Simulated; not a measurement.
# PdRb2Br6, PBE: a self-consistent calculation at fixed positions

Program: an electronic-structure code (development build), plane waves with its own PAW datasets. The cell is strained, with displaced atoms. It was generated, and needn't be a real material.

## Input

Lengths are in Å, energies in eV and positions fractional. Keys for the starting density, mixing and convergence are left out.

```yaml
crystal:
  lattice:
    - [0.039086, 5.098275, 5.189694]
    - [5.039391, 0.099112, 5.129668]
    - [4.994267, 4.993125, 0.144236]
  atoms:
    - { symbol: Pd, position: [0.003106, 0.998942, 0.996974] }
    - { symbol: Rb, position: [0.237707, 0.259029, 0.2495] }
    - { symbol: Rb, position: [0.754866, 0.736477, 0.754978] }
    - { symbol: Br, position: [0.762893, 0.233057, 0.271568] }
    - { symbol: Br, position: [0.253341, 0.758283, 0.250502] }
    - { symbol: Br, position: [0.250115, 0.758095, 0.732503] }
    - { symbol: Br, position: [0.742826, 0.246677, 0.762263] }
    - { symbol: Br, position: [0.26253, 0.239921, 0.734047] }
    - { symbol: Br, position: [0.748761, 0.745625, 0.258426] }
kpoints:
  mp_grid: { grid: [3, 3, 3], shift: [0.0, 0.0, 0.5] }
magnetization:
  spin_polarized: false
scf:
  occupations: { method: fermi_dirac }
  lower_state_search: "off"
hamiltonian:
  pseudopotentials: { kind: paw }
  xc: pbe
basis:
  ecutwfc: 420
```

## Result

- Free energy: -30214.9316 eV per cell, -3357.2146 eV per atom (its zero depends on the PAW datasets)
- Energy extrapolated to zero smearing: -30214.9039 eV per cell
- Valence electrons: 78
- k-points at the start of the run: 14
- Spin: not polarised

Electrons near each atom are the smooth valence density's integral over a sphere (radii in Å: Pd 1.40, Rb 1.40, Br 1.40). The spheres may overlap, only waves up to 11 Å⁻¹ are summed, and the values aren't ionic charges.

| Atom | Electrons |
|---|---|
| Pd 1 | 17.24 |
| Rb 2 | 7.46 |
| Rb 3 | 7.46 |
| Br 4 | 6.04 |
| Br 5 | 6.05 |
| Br 6 | 6.04 |
| Br 7 | 6.07 |
| Br 8 | 6.04 |
| Br 9 | 6.03 |

Long-wave Fourier components of the smooth valence density, as its integral over the cell times exp(-iG·r), in electrons:

| h k l | d, Å | Re | Im |
|---|---|---|---|
| 1 1 1 | 5.911 | 15.1 | 0.15 |
| 1 0 0 | 5.851 | 16.1 | -0.29 |
| 0 1 0 | 5.759 | 16.2 | 0.12 |
| 0 0 1 | 5.691 | 14.1 | 0.26 |
| 1 1 0 | 5.084 | 12.2 | -0.96 |
| 0 1 1 | 4.997 | 12.1 | 0.37 |
| 1 0 1 | 4.993 | 12.0 | -0.50 |
| 2 1 1 | 3.637 | 15.4 | 0.07 |
| 1 2 1 | 3.594 | 15.4 | -0.50 |
| 1 -1 0 | 3.535 | 15.3 | -0.53 |
| 1 0 -1 | 3.534 | 15.3 | 0.90 |
| 1 1 2 | 3.529 | 15.4 | 1.74 |
| 0 1 -1 | 3.492 | 15.0 | 0.06 |
| 2 2 1 | 3.105 | 10.7 | -0.07 |

This state isn't known to be the ground state.
